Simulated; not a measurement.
# OsTi2S2, PBE with spin-orbit coupling: a self-consistent calculation at fixed positions

Program: an electronic-structure code (development build), plane waves with its own PAW datasets. The cell is a known structure type with other elements put in, at an estimated volume. It was generated, and needn't be a real material.

## Input

Lengths are in Å, energies in eV and positions fractional. Keys for the starting density, mixing and convergence are left out.

```yaml
crystal:
  lattice:
    - [0.0, 3.58938576, 0.0]
    - [3.58938576, 0.0, 0.0]
    - [1.79469288, 1.79469288, -6.3570921]
  atoms:
    - { symbol: Os, position: [0.0, 0.0, 0.0], spin: 2, spin_axis: [0.0, 1.0, 0.0] }
    - { symbol: Ti, position: [0.75, 0.25, 0.5], spin: 1, spin_axis: [0.0, 1.0, 0.0] }
    - { symbol: Ti, position: [0.25, 0.75, 0.5], spin: 1, spin_axis: [0.0, 1.0, 0.0] }
    - { symbol: S, position: [0.36, 0.36, 0.28] }
    - { symbol: S, position: [0.64, 0.64, 0.72] }
kpoints:
  mp_grid: { grid: [5, 5, 3], shift: [0.5, 0.5, 0.0] }
magnetization:
  noncollinear: true
  spin_orbit: true
scf:
  occupations: { method: fermi_dirac }
hamiltonian:
  pseudopotentials: { kind: paw_fr }
  xc: pbe
basis:
  ecutwfc: 420
```

## Result

- Free energy: -18214.5023 eV per cell, -3642.9005 eV per atom (its zero depends on the PAW datasets)
- Energy extrapolated to zero smearing: -18214.4177 eV per cell
- Valence electrons: 52
- k-points at the start of the run: 38
- Spin: spinor wavefunctions
- Total spin moment of the cell: about (0.0, 0.0, 0.7) μB

Electrons near each atom are the smooth valence density's integral over a sphere (radii in Å: Os 1.40, Ti 1.40, S 1.32). The spheres may overlap, only waves up to 11 Å⁻¹ are summed, and the values aren't ionic charges. The spin moments are the program's own, under a smooth weight round each atom that overlaps its neighbours', so an atom can show some of a neighbour's spin and they needn't add up to the total.

| Atom | Electrons | Spin moment (x, y, z), μB |
|---|---|---|
| Os 1 | 14.20 | 0.01, 0.01, 0.56 |
| Ti 2 | 11.88 | 0.00, 0.00, -0.03 |
| Ti 3 | 11.88 | 0.00, 0.00, -0.03 |
| S 4 | 5.75 | 0.00, 0.00, 0.01 |
| S 5 | 5.75 | 0.00, 0.00, 0.01 |

Long-wave Fourier components of the smooth valence density, as its integral over the cell times exp(-iG·r), in electrons:

| h k l | d, Å | Re | Im |
|---|---|---|---|
| 0 0 1 | 6.357 | -9.07 | 0.00 |
| 0 1 0 | 3.454 | 6.21 | 0.00 |
| 0 1 1 | 3.454 | 6.21 | 0.00 |
| 1 0 0 | 3.454 | 6.21 | 0.00 |
| 1 0 1 | 3.454 | 6.21 | 0.00 |
| 0 0 2 | 3.179 | 19.9 | 0.00 |
| 0 1 2 | 2.739 | 12.1 | 0.00 |
| 0 1 -1 | 2.739 | 12.1 | 0.00 |
| 1 0 2 | 2.739 | 12.1 | 0.00 |
| 1 0 -1 | 2.739 | 12.1 | 0.00 |
| 1 1 1 | 2.538 | -1.43 | 0.00 |
| 1 -1 0 | 2.538 | -1.43 | 0.00 |
| 1 1 0 | 2.357 | 17.8 | 0.00 |
| 1 1 2 | 2.357 | 17.8 | 0.00 |

This state isn't known to be the ground state.
